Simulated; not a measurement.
# SnHgK2Se4, r2SCAN: a self-consistent calculation at fixed positions

Program: an electronic-structure code (development build), plane waves with its own PAW datasets. The cell is strained, with displaced atoms. It was generated, and needn't be a real material.

## Input

Lengths are in Å, energies in eV and positions fractional. Keys for the starting density, mixing and convergence are left out.

```yaml
crystal:
  lattice:
    - [-3.920635, 3.920955, 3.367736]
    - [3.93856, -3.903703, 3.368517]
    - [3.982006, 3.965074, -3.347707]
  atoms:
    - { symbol: Sn, position: [0.493044, 0.497952, 0.996376] }
    - { symbol: Hg, position: [0.002534, 0.002928, 0.995787] }
    - { symbol: K, position: [0.496064, 0.996517, 0.498839] }
    - { symbol: K, position: [0.000123, 0.498479, 0.510139] }
    - { symbol: Se, position: [0.547455, 0.543488, 0.637624] }
    - { symbol: Se, position: [0.430248, 0.086912, 0.993807] }
    - { symbol: Se, position: [0.911367, 0.908574, 0.343046] }
    - { symbol: Se, position: [0.085886, 0.446136, 0.999432] }
kpoints:
  mp_grid: { grid: [4, 4, 3], shift: [0.5, 0.5, 0.0] }
magnetization:
  spin_polarized: false
scf:
  occupations: { method: fermi_dirac }
  lower_state_search: "off"
hamiltonian:
  pseudopotentials: { kind: paw }
  xc: r2scan
basis:
  ecutwfc: 500
```

## Result

- Free energy: -44870.6108 eV per cell, -5608.8264 eV per atom (its zero depends on the PAW datasets)
- Energy extrapolated to zero smearing: -44870.6108 eV per cell
- Valence electrons: 116
- k-points at the start of the run: 24
- Spin: not polarised

Electrons near each atom are the smooth valence density's integral over a sphere (radii in Å: Sn 1.40, Hg 1.40, K 1.40, Se 1.40). The spheres may overlap, only waves up to 11 Å⁻¹ are summed, and the values aren't ionic charges.

| Atom | Electrons |
|---|---|
| Sn 1 | 12.34 |
| Hg 2 | 18.63 |
| K 3 | 7.84 |
| K 4 | 7.84 |
| Se 5 | 15.08 |
| Se 6 | 15.13 |
| Se 7 | 15.09 |
| Se 8 | 15.10 |

Long-wave Fourier components of the smooth valence density, as its integral over the cell times exp(-iG·r), in electrons:

| h k l | d, Å | Re | Im |
|---|---|---|---|
| 0 0 1 | 5.632 | 25.5 | 0.71 |
| 1 -1 0 | 5.545 | 25.5 | -1.04 |
| 0 1 0 | 5.144 | 2.66 | -0.89 |
| 1 0 0 | 5.135 | 3.48 | -2.54 |
| 1 0 -1 | 5.118 | 3.81 | -0.59 |
| 0 1 -1 | 5.109 | 2.84 | 0.85 |
| 1 -1 -1 | 3.960 | 6.42 | 0.77 |
| 1 -1 1 | 3.943 | 7.24 | -1.12 |
| 1 1 -1 | 3.368 | -12.5 | -0.90 |
| 0 1 1 | 3.157 | 8.46 | -31.5 |
| 1 0 1 | 3.151 | 8.45 | -32.5 |
| 1 0 -2 | 3.139 | 3.76 | -32.4 |
| 0 1 -2 | 3.133 | 3.73 | -33.8 |
| 1 -2 0 | 3.121 | 6.42 | -30.6 |

This state isn't known to be the ground state.
